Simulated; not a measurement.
# NEr3In, HSE06: a self-consistent calculation at fixed positions

Program: an electronic-structure code (development build), plane waves with its own PAW datasets. The cell matches entry 1533901 of the Crystallography Open Database, at 0.987 times its volume per atom.

## Input

Lengths are in Å, energies in eV and positions fractional. Keys for the starting density, mixing and convergence are left out.

```yaml
crystal:
  lattice:
    - [4.715833, 0.0, 0.0]
    - [0.0, 4.715833, 0.0]
    - [0.0, 0.0, 4.715833]
  atoms:
    - { symbol: "N", position: [0.5, 0.5, 0.5] }
    - { symbol: Er, position: [0.5, 0.5, 0.0], spin: 3.0 }
    - { symbol: Er, position: [0.0, 0.5, 0.5], spin: 3.0 }
    - { symbol: Er, position: [0.5, 0.0, 0.5], spin: -3.0 }
    - { symbol: In, position: [0.0, 0.0, 0.0] }
kpoints:
  mp_grid: { grid: [2, 2, 2], shift: [0, 0, 0] }
magnetization:
  spin_polarized: true
scf:
  occupations: { method: fermi_dirac }
hamiltonian:
  pseudopotentials: { kind: paw }
  xc: hse06
basis:
  ecutwfc: 420
```

## Result

The hybrid ran on the mesh above. Its free energy and density were then corrected to a 4×4×4 mesh, by adding the change that a PBE run showed between the two meshes.

- Free energy: -42252.8486 eV per cell, -8450.5697 eV per atom (its zero depends on the PAW datasets)
- Valence electrons: 84
- Spin: collinear
- Total spin moment of the cell: about 3.0 μB

Electrons near each atom are the smooth valence density's integral over a sphere (radii in Å: N 1.02, Er 1.40, In 1.40). The spheres may overlap, only waves up to 11 Å⁻¹ are summed, and the values aren't ionic charges. The spin moments are the program's own, from other spheres that don't overlap.

| Atom | Electrons | Spin moment, μB |
|---|---|---|
| N 1 | 4.94 | -0.01 |
| Er 2 | 19.93 | 3.01 |
| Er 3 | 19.93 | 3.01 |
| Er 4 | 19.94 | -3.02 |
| In 5 | 11.60 | -0.01 |

Long-wave Fourier components of the smooth valence density, as its integral over the cell times exp(-iG·r), in electrons:

| h k l | d, Å | Re | Im |
|---|---|---|---|
| 0 0 1 | 4.716 | -12.1 | 0.00 |
| 0 1 0 | 4.716 | -12.1 | 0.00 |
| 1 0 0 | 4.716 | -12.1 | 0.00 |
| 0 1 1 | 3.335 | -3.20 | 0.00 |
| 0 1 -1 | 3.335 | -3.20 | 0.00 |
| 1 0 1 | 3.335 | -3.20 | 0.00 |
| 1 0 -1 | 3.335 | -3.19 | 0.00 |
| 1 1 0 | 3.335 | -3.20 | 0.00 |
| 1 -1 0 | 3.335 | -3.20 | 0.00 |
| 1 1 1 | 2.723 | 43.9 | 0.00 |
| 1 1 -1 | 2.723 | 43.9 | 0.00 |
| 1 -1 1 | 2.723 | 43.9 | 0.00 |
| 1 -1 -1 | 2.723 | 43.8 | 0.00 |
| 0 0 2 | 2.358 | 44.3 | 0.00 |

This state isn't known to be the ground state. A hybrid can settle in a wrong state on a partly filled d or f shell, so these values are doubtful.
